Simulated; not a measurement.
# NiSiTe3, HSE06: a self-consistent calculation at fixed positions

Program: an electronic-structure code (development build), plane waves with its own PAW datasets. The cell is a known structure type with other elements put in, then strained and with its atoms displaced. It was generated, and needn't be a real material.

## Input

Lengths are in Å, energies in eV and positions fractional. Keys for the starting density, mixing and convergence are left out.

```yaml
crystal:
  lattice:
    - [3.221332, 5.808234, 0.068659]
    - [-3.428213, 5.927677, -0.084083]
    - [0.154022, -0.008979, 6.81912]
  atoms:
    - { symbol: Ni, position: [0.298016, 0.353131, 0.51344] }
    - { symbol: Si, position: [0.024629, 0.984142, 0.330578] }
    - { symbol: Te, position: [0.99309, 0.656236, 0.240491] }
    - { symbol: Te, position: [0.370632, 0.967735, 0.222533] }
    - { symbol: Te, position: [0.667154, 0.347919, 0.223269] }
kpoints:
  mp_grid: { grid: [2, 2, 2], shift: [0, 0, 0] }
magnetization:
  spin_polarized: false
scf:
  occupations: { method: fermi_dirac }
hamiltonian:
  pseudopotentials: { kind: paw }
  xc: hse06
basis:
  ecutwfc: 420
```

## Result

The hybrid ran on the mesh above. Its free energy and density were then corrected to a 3×3×3 mesh, by adding the change that a PBE run showed between the two meshes.

- Free energy: -27422.9448 eV per cell, -5484.5890 eV per atom (its zero depends on the PAW datasets)
- Valence electrons: 70
- k-points at the start of the run: 8
- Spin: not polarised

Electrons near each atom are the smooth valence density's integral over a sphere (radii in Å: Ni 1.38, Si 1.40, Te 1.40). The spheres may overlap, only waves up to 11 Å⁻¹ are summed, and the values aren't ionic charges.

| Atom | Electrons |
|---|---|
| Ni 1 | 16.95 |
| Si 2 | 3.36 |
| Te 3 | 14.05 |
| Te 4 | 14.11 |
| Te 5 | 13.98 |

Long-wave Fourier components of the smooth valence density, as its integral over the cell times exp(-iG·r), in electrons:

| h k l | d, Å | Re | Im |
|---|---|---|---|
| 0 0 1 | 6.814 | -12.6 | -43.5 |
| 0 1 0 | 5.869 | -9.35 | -9.92 |
| 1 1 0 | 5.865 | -8.48 | 11.3 |
| 1 0 0 | 5.693 | -4.76 | -13.6 |
| 0 1 -1 | 4.540 | 5.15 | 12.4 |
| 1 0 1 | 4.454 | 5.05 | 15.1 |
| 1 1 -1 | 4.448 | 11.3 | -12.9 |
| 1 1 1 | 4.442 | 6.02 | -15.0 |
| 0 1 1 | 4.360 | 12.8 | 10.9 |
| 1 0 -1 | 4.289 | -0.97 | 15.2 |
| 1 2 0 | 3.423 | 1.78 | -27.9 |
| 0 0 2 | 3.407 | -16.3 | -9.07 |
| 1 -1 0 | 3.321 | -3.26 | -19.3 |
| 2 1 0 | 3.318 | 1.57 | 31.3 |

This state isn't known to be the ground state.
